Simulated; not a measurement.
# Li2Ge6, a composed functional: a self-consistent calculation at fixed positions

Program: an electronic-structure code (development build), plane waves with its own PAW datasets. The cell is a known structure type with other elements put in, at an estimated volume. It was generated, and needn't be a real material.

## Input

Lengths are in Å, energies in eV and positions fractional. Keys for the starting density, mixing and convergence are left out.

```yaml
crystal:
  lattice:
    - [3.817534, 0.0, 0.0]
    - [1.908767, -9.784674, 0.0]
    - [0.0, 0.0, -3.701365]
  atoms:
    - { symbol: Li, position: [0.4161, 0.1678, 0.75] }
    - { symbol: Li, position: [0.5839, 0.8322, 0.25] }
    - { symbol: Ge, position: [0.0375, 0.925, 0.75] }
    - { symbol: Ge, position: [0.9625, 0.075, 0.25] }
    - { symbol: Ge, position: [0.8044, 0.3912, 0.75] }
    - { symbol: Ge, position: [0.1956, 0.6088, 0.25] }
    - { symbol: Ge, position: [0.697, 0.606, 0.75] }
    - { symbol: Ge, position: [0.303, 0.394, 0.25] }
kpoints:
  mp_grid: { grid: [3, 1, 3], shift: [0, 0, 0] }
magnetization:
  spin_polarized: false
scf:
  occupations: { method: fermi_dirac }
hamiltonian:
  pseudopotentials: { kind: paw }
  xc: { preset: r2scan0, exx: 0.252 }
basis:
  ecutwfc: 500
```

## Result

The hybrid ran on the mesh above. Its free energy and density were then corrected to a 5×2×5 mesh, by adding the change that an r2SCAN run showed between the two meshes.

- Free energy: -26218.5059 eV per cell, -3277.3132 eV per atom (its zero depends on the PAW datasets)
- Valence electrons: 90
- k-points at the start of the run: 4
- Spin: not polarised

Electrons near each atom are the smooth valence density's integral over a sphere (radii in Å: Li 1.40, Ge 1.40). The spheres may overlap, only waves up to 11 Å⁻¹ are summed, and the values aren't ionic charges.

| Atom | Electrons |
|---|---|
| Li 1 | 2.66 |
| Li 2 | 2.66 |
| Ge 3 | 13.00 |
| Ge 4 | 13.00 |
| Ge 5 | 13.30 |
| Ge 6 | 13.30 |
| Ge 7 | 13.32 |
| Ge 8 | 13.32 |

Long-wave Fourier components of the smooth valence density, as its integral over the cell times exp(-iG·r), in electrons:

| h k l | d, Å | Re | Im |
|---|---|---|---|
| 0 1 0 | 9.785 | -15.1 | 0.00 |
| 0 2 0 | 4.892 | 22.0 | 0.00 |
| 1 0 0 | 3.747 | 17.7 | 0.00 |
| 1 1 0 | 3.747 | 17.7 | 0.00 |
| 0 1 1 | 3.462 | -5.77 | 0.00 |
| 0 1 -1 | 3.462 | 5.77 | 0.00 |
| 1 2 0 | 3.295 | 15.2 | 0.00 |
| 1 -1 0 | 3.295 | 15.2 | 0.00 |
| 0 3 0 | 3.262 | 17.0 | 0.00 |
| 0 2 1 | 2.952 | -12.5 | 0.00 |
| 0 2 -1 | 2.952 | 12.5 | 0.00 |
| 1 3 0 | 2.733 | 9.90 | 0.00 |
| 1 -2 0 | 2.733 | 9.89 | 0.00 |
| 1 0 1 | 2.633 | -27.9 | 0.00 |

This state isn't known to be the ground state.
